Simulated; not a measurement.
# Cd2O8C4, a composed functional: a self-consistent calculation at fixed positions

Program: an electronic-structure code (development build), plane waves with its own PAW datasets. The cell matches entry 2012182 of the Crystallography Open Database, at 1.046 times its volume per atom.

## Input

Lengths are in Å, energies in eV and positions fractional. Keys for the starting density, mixing and convergence are left out.

```yaml
crystal:
  lattice:
    - [5.91398, 0.0, 0.0]
    - [0.0, 5.331312, 0.0]
    - [-2.394685, 0.0, 5.414124]
  atoms:
    - { symbol: Cd, position: [0.0, 0.0, 0.0] }
    - { symbol: Cd, position: [0.5, 0.5, 0.5] }
    - { symbol: O, position: [0.8893, 0.2305, 0.2625] }
    - { symbol: O, position: [0.6107, 0.7305, 0.2375] }
    - { symbol: O, position: [0.1107, 0.7695, 0.7375] }
    - { symbol: O, position: [0.3893, 0.2695, 0.7625] }
    - { symbol: O, position: [0.8214, 0.1954, 0.6104] }
    - { symbol: O, position: [0.6786, 0.6954, 0.8896] }
    - { symbol: O, position: [0.1786, 0.8046, 0.3896] }
    - { symbol: O, position: [0.3214, 0.3046, 0.1104] }
    - { symbol: C, position: [0.9168, 0.1218, 0.4619] }
    - { symbol: C, position: [0.5832, 0.6218, 0.0381] }
    - { symbol: C, position: [0.0832, 0.8782, 0.5381] }
    - { symbol: C, position: [0.4168, 0.3782, 0.9619] }
kpoints:
  mp_grid: { grid: [4, 4, 4], shift: [0.5, 0.0, 0.0] }
magnetization:
  spin_polarized: false
scf:
  occupations: { method: fermi_dirac }
  lower_state_search: "off"
hamiltonian:
  pseudopotentials: { kind: paw }
  xc: { exchange: r2scan, correlation: pbesol }
basis:
  ecutwfc: 500
```

## Result

- Free energy: -22120.2866 eV per cell, -1580.0205 eV per atom (its zero depends on the PAW datasets)
- Energy extrapolated to zero smearing: -22120.2866 eV per cell
- Valence electrons: 104
- k-points at the start of the run: 24
- Spin: not polarised

Electrons near each atom are the smooth valence density's integral over a sphere (radii in Å: Cd 1.40, O 0.95, C 1.06). The spheres may overlap, only waves up to 11 Å⁻¹ are summed, and the values aren't ionic charges.

| Atom | Electrons |
|---|---|
| Cd 1 | 18.55 |
| Cd 2 | 18.55 |
| O 3 | 5.98 |
| O 4 | 5.98 |
| O 5 | 5.98 |
| O 6 | 5.98 |
| O 7 | 5.96 |
| O 8 | 5.96 |
| O 9 | 5.96 |
| O 10 | 5.96 |
| C 11 | 5.40 |
| C 12 | 5.40 |
| C 13 | 5.40 |
| C 14 | 5.40 |

Long-wave Fourier components of the smooth valence density, as its integral over the cell times exp(-iG·r), in electrons:

| h k l | d, Å | Re | Im |
|---|---|---|---|
| 1 0 -1 | 4.958 | 12.1 | 0.00 |
| 0 1 1 | 3.799 | 17.9 | 0.00 |
| 0 1 -1 | 3.799 | 17.9 | 0.00 |
| 1 1 0 | 3.797 | 41.8 | 0.00 |
| 1 -1 0 | 3.797 | 41.8 | 0.00 |
| 1 1 -1 | 3.631 | -5.91 | 0.00 |
| 1 -1 -1 | 3.631 | 5.91 | 0.00 |
| 1 0 1 | 3.229 | 15.5 | 0.00 |
| 1 1 1 | 2.762 | -23.9 | 0.00 |
| 1 -1 1 | 2.762 | 23.9 | 0.00 |
| 0 0 2 | 2.707 | 17.9 | 0.00 |
| 2 0 0 | 2.704 | 21.6 | 0.00 |
| 0 2 0 | 2.666 | -3.11 | 0.00 |
| 1 1 -2 | 2.577 | 23.4 | 0.00 |

This state isn't known to be the ground state.
